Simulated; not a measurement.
# F6CBa, B3LYP: a self-consistent calculation at fixed positions

Program: an electronic-structure code (development build), plane waves with its own PAW datasets. The cell is a crystal's, with a point defect. It was generated, and needn't be a real material.

## Input

Lengths are in Å, energies in eV and positions fractional. Keys for the starting density, mixing and convergence are left out.

```yaml
crystal:
  lattice:
    - [3.490192, 2.011034, 2.270599]
    - [-3.485931, 2.016694, 2.259025]
    - [0.007033, -4.047078, 2.281993]
  atoms:
    - { symbol: F, position: [0.258971, 0.93557, 0.268231] }
    - { symbol: F, position: [0.238393, 0.229602, 0.922031] }
    - { symbol: F, position: [0.90097, 0.253448, 0.264286] }
    - { symbol: F, position: [0.764336, 0.079635, 0.770096] }
    - { symbol: F, position: [0.062337, 0.755491, 0.734973] }
    - { symbol: F, position: [0.738908, 0.753338, 0.058313] }
    - { symbol: C, position: [0.993569, 0.003782, 0.003061] }
    - { symbol: Ba, position: [0.493923, 0.490807, 0.494536] }
kpoints:
  mp_grid: { grid: [2, 2, 2], shift: [0, 0, 0] }
magnetization:
  spin_polarized: false
scf:
  occupations: { method: fermi_dirac }
hamiltonian:
  pseudopotentials: { kind: paw }
  xc: b3lyp
basis:
  ecutwfc: 420
```

## Result

The hybrid ran on the mesh above. Its free energy and density were then corrected to a 4×4×4 mesh, by adding the change that a BLYP run showed between the two meshes.

- Free energy: -11081.5392 eV per cell, -1385.1924 eV per atom (its zero depends on the PAW datasets)
- Valence electrons: 56
- k-points at the start of the run: 8
- Spin: not polarised

Electrons near each atom are the smooth valence density's integral over a sphere (radii in Å: F 0.96, C 1.06, Ba 1.40). The spheres may overlap, only waves up to 11 Å⁻¹ are summed, and the values aren't ionic charges.

| Atom | Electrons |
|---|---|
| F 1 | 6.71 |
| F 2 | 6.76 |
| F 3 | 6.72 |
| F 4 | 6.79 |
| F 5 | 6.73 |
| F 6 | 6.74 |
| C 7 | 3.92 |
| Ba 8 | 7.33 |

Long-wave Fourier components of the smooth valence density, as its integral over the cell times exp(-iG·r), in electrons:

| h k l | d, Å | Re | Im |
|---|---|---|---|
| 0 0 1 | 4.541 | 7.13 | 0.41 |
| 1 0 0 | 4.520 | 8.04 | 1.12 |
| 0 1 0 | 4.511 | 9.17 | -0.86 |
| 0 1 -1 | 3.499 | 9.08 | -0.56 |
| 1 0 -1 | 3.494 | 6.73 | -0.09 |
| 1 -1 0 | 3.488 | 7.56 | -0.45 |
| 1 0 1 | 2.975 | 3.26 | 3.53 |
| 0 1 1 | 2.967 | 4.14 | 0.30 |
| 1 1 0 | 2.962 | 4.51 | -1.15 |
| 1 -1 1 | 2.771 | 8.35 | 3.57 |
| 1 1 -1 | 2.763 | 6.65 | -0.02 |
| 1 -1 -1 | 2.762 | 8.46 | -0.44 |
| 1 1 1 | 2.271 | -24.4 | -0.49 |
| 0 0 2 | 2.270 | -8.96 | 2.92 |

This state isn't known to be the ground state.
